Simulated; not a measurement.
# Rb4F4, r2SCAN: a self-consistent calculation at fixed positions

Program: an electronic-structure code (development build), plane waves with its own PAW datasets. The cell is a known structure type with other elements put in, at an estimated volume, with no exact symmetry. It was generated, and needn't be a real material.

## Input

Lengths are in Å, energies in eV and positions fractional. Keys for the starting density, mixing and convergence are left out.

```yaml
crystal:
  lattice:
    - [-5.67290654, 0.15075423, 0.04890505]
    - [-0.04890505, -0.06998294, 5.40897859]
    - [-3.01166054, 5.60707173, 2.65895787]
  atoms:
    - { symbol: Rb, position: [0.001591, 0.000867, 0.038818] }
    - { symbol: Rb, position: [0.500659, 0.513193, 0.004126] }
    - { symbol: Rb, position: [0.224313, 0.764982, 0.475907] }
    - { symbol: Rb, position: [0.780492, 0.224201, 0.476784] }
    - { symbol: F, position: [0.284099, 0.277821, 0.497624] }
    - { symbol: F, position: [0.743776, 0.75594, 0.500479] }
    - { symbol: F, position: [0.01204, 0.533069, 0.007658] }
    - { symbol: F, position: [0.545059, 0.043881, 0.939138] }
kpoints:
  mp_grid: { grid: [4, 4, 3], shift: [0.0, 0.0, 0.0] }
magnetization:
  spin_polarized: false
scf:
  occupations: { method: cold, width: 0.1865 }
  lower_state_search: "off"
hamiltonian:
  pseudopotentials: { kind: paw }
  xc: r2scan
basis:
  ecutwfc: 500
```

## Result

- Free energy: -16361.7512 eV per cell, -2045.2189 eV per atom (its zero depends on the PAW datasets)
- Energy extrapolated to zero smearing: -16361.7512 eV per cell
- Valence electrons: 64
- k-points at the start of the run: 26
- Spin: not polarised

Electrons near each atom are the smooth valence density's integral over a sphere (radii in Å: Rb 1.40, F 0.96). The spheres may overlap, only waves up to 11 Å⁻¹ are summed, and the values aren't ionic charges.

| Atom | Electrons |
|---|---|
| Rb 1 | 7.51 |
| Rb 2 | 7.50 |
| Rb 3 | 7.49 |
| Rb 4 | 7.53 |
| F 5 | 6.71 |
| F 6 | 6.74 |
| F 7 | 6.72 |
| F 8 | 6.72 |

Long-wave Fourier components of the smooth valence density, as the integral over the cell of the density times exp(-iG·r), in electrons:

| h k l | d, Å | Re | Im |
|---|---|---|---|
| 0 0 1 | 5.559 | -0.56 | -1.73 |
| 1 0 1 | 5.162 | -0.97 | -3.43 |
| 1 0 0 | 4.942 | 0.84 | 1.46 |
| 0 1 0 | 4.913 | 0.64 | 0.15 |
| 0 1 1 | 4.813 | -0.76 | 1.18 |
| 1 1 1 | 3.949 | -0.06 | -3.04 |
| 1 -1 0 | 3.876 | 0.55 | 0.38 |
| 1 -1 1 | 3.266 | -5.08 | -2.93 |
| 1 1 2 | 3.248 | -5.13 | 3.04 |
| 1 1 0 | 3.192 | -3.56 | 6.54 |
| 1 0 2 | 3.181 | 0.36 | -5.00 |
| 1 -1 -1 | 3.099 | -5.52 | 0.86 |
| 0 1 -1 | 3.095 | -1.49 | -1.27 |
| 1 0 -1 | 3.028 | 1.11 | 4.31 |

This state isn't known to be the ground state.
